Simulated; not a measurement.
# Si2RuNi2, HSE06: a self-consistent calculation at fixed positions

Program: an electronic-structure code (development build), plane waves with its own PAW datasets. The cell is a known structure type with other elements put in, at an estimated volume. It was generated, and needn't be a real material.

## Input

Lengths are in Å, energies in eV and positions fractional. Keys for the starting density, mixing and convergence are left out.

```yaml
crystal:
  lattice:
    - [0.0, 3.852744, 0.0]
    - [3.852744, 0.0, 0.0]
    - [1.926372, 1.926372, -4.414118]
  atoms:
    - { symbol: Si, position: [0.375, 0.375, 0.25] }
    - { symbol: Si, position: [0.625, 0.625, 0.75] }
    - { symbol: Ru, position: [0.0, 0.0, 0.0], spin: 2.0 }
    - { symbol: Ni, position: [0.75, 0.25, 0.5], spin: -2.0 }
    - { symbol: Ni, position: [0.25, 0.75, 0.5], spin: 2.0 }
kpoints:
  mp_grid: { grid: [5, 5, 4], shift: [0, 0, 0] }
magnetization:
  spin_polarized: true
scf:
  occupations: { method: gaussian, width: 0.0636 }
hamiltonian:
  pseudopotentials: { kind: paw }
  xc: hse06
basis:
  ecutwfc: 420
```

## Result

- Free energy: -18828.8505 eV per cell, -3765.7701 eV per atom (its zero depends on the PAW datasets)
- Energy extrapolated to zero smearing: -18828.8497 eV per cell
- Valence electrons: 60
- k-points at the start of the run: 33
- Spin: collinear
- Total spin moment of the cell: about 0.9 μB

Electrons near each atom are the smooth valence density's integral over a sphere (radii in Å: Si 1.40, Ru 1.40, Ni 1.38). The spheres may overlap, only waves up to 11 Å⁻¹ are summed, and the values aren't ionic charges. The spin moments are the program's own, from other spheres that don't overlap.

| Atom | Electrons | Spin moment, μB |
|---|---|---|
| Si 1 | 4.03 | 0.00 |
| Si 2 | 4.03 | 0.00 |
| Ru 3 | 14.79 | 1.20 |
| Ni 4 | 18.28 | -0.10 |
| Ni 5 | 18.28 | -0.10 |

Long-wave Fourier components of the smooth valence density, as its integral over the cell times exp(-iG·r), in electrons:

| h k l | d, Å | Re | Im |
|---|---|---|---|
| 0 0 1 | 4.414 | -18.9 | 0.00 |
| 0 1 0 | 3.531 | 8.81 | 0.00 |
| 0 1 1 | 3.531 | 8.81 | 0.00 |
| 1 0 0 | 3.531 | 8.73 | 0.00 |
| 1 0 1 | 3.531 | 8.73 | 0.00 |
| 1 1 1 | 2.724 | -15.8 | 0.00 |
| 1 -1 0 | 2.724 | -15.8 | 0.00 |
| 0 1 2 | 2.339 | 7.82 | 0.00 |
| 0 1 -1 | 2.339 | 7.82 | 0.00 |
| 1 0 2 | 2.339 | 7.72 | 0.00 |
| 1 0 -1 | 2.339 | 7.72 | 0.00 |
| 1 1 0 | 2.318 | 30.7 | 0.00 |
| 1 1 2 | 2.318 | 30.7 | 0.00 |
| 1 -1 1 | 2.318 | 30.7 | 0.00 |

This state isn't known to be the ground state.
